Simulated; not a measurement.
# PScS4Zn, Hartree-Fock: a self-consistent calculation at fixed positions

Program: an electronic-structure code (development build), plane waves with its own PAW datasets. The cell is a known structure type with other elements put in, at an estimated volume. It was generated, and needn't be a real material.

## Input

Lengths are in Å, energies in eV and positions fractional. Keys for the starting density, mixing and convergence are left out.

```yaml
crystal:
  lattice:
    - [0.0, 5.937793, 0.0]
    - [5.937793, 0.0, 0.0]
    - [2.968897, 2.968897, -4.61219]
  atoms:
    - { symbol: P, position: [0.75, 0.25, 0.5] }
    - { symbol: Sc, position: [0.5, 0.5, 0.0] }
    - { symbol: S, position: [0.412, 0.9223, 0.7304] }
    - { symbol: S, position: [0.0777, 0.1424, 0.2696] }
    - { symbol: S, position: [0.8576, 0.3473, 0.7304] }
    - { symbol: S, position: [0.6527, 0.588, 0.2696] }
    - { symbol: Zn, position: [0.0, 0.0, 0.0] }
kpoints:
  mp_grid: { grid: [2, 2, 3], shift: [0, 0, 0] }
magnetization:
  spin_polarized: false
scf:
  occupations: { method: fermi_dirac }
hamiltonian:
  pseudopotentials: { kind: paw }
  xc: hf
basis:
  ecutwfc: 420
```

## Result

The hybrid ran on the mesh above. Its free energy and density were then corrected to a 4×4×4 mesh, by adding the change that a PBE run showed between the two meshes.

- Free energy: -9692.7525 eV per cell, -1384.6789 eV per atom (its zero depends on the PAW datasets)
- Valence electrons: 52
- k-points at the start of the run: 8
- Spin: not polarised

Electrons near each atom are the smooth valence density's integral over a sphere (radii in Å: P 1.39, Sc 1.40, S 1.32, Zn 1.40). The spheres may overlap, only waves up to 11 Å⁻¹ are summed, and the values aren't ionic charges.

| Atom | Electrons |
|---|---|
| P 1 | 5.17 |
| Sc 2 | 9.28 |
| S 3 | 5.60 |
| S 4 | 5.61 |
| S 5 | 5.61 |
| S 6 | 5.61 |
| Zn 7 | 11.07 |

Long-wave Fourier components of the smooth valence density, as its integral over the cell times exp(-iG·r), in electrons:

| h k l | d, Å | Re | Im |
|---|---|---|---|
| 0 1 0 | 4.993 | 2.21 | -5.85 |
| 0 1 1 | 4.993 | 2.21 | 5.85 |
| 1 0 0 | 4.993 | 2.21 | 5.85 |
| 1 0 1 | 4.993 | 2.21 | -5.85 |
| 0 0 1 | 4.612 | 12.9 | 0.00 |
| 1 -1 0 | 4.199 | 13.8 | 0.00 |
| 1 1 1 | 4.199 | 13.8 | 0.00 |
| 1 1 2 | 3.105 | 16.6 | 10.9 |
| 1 -1 -1 | 3.105 | 16.6 | 10.9 |
| 1 1 0 | 3.105 | 16.6 | -10.9 |
| 1 -1 1 | 3.105 | 16.6 | -10.9 |
| 0 2 1 | 2.969 | 6.43 | 0.00 |
| 2 0 1 | 2.969 | 6.43 | 0.00 |
| 0 1 2 | 2.730 | 2.10 | -0.12 |

This state isn't known to be the ground state.
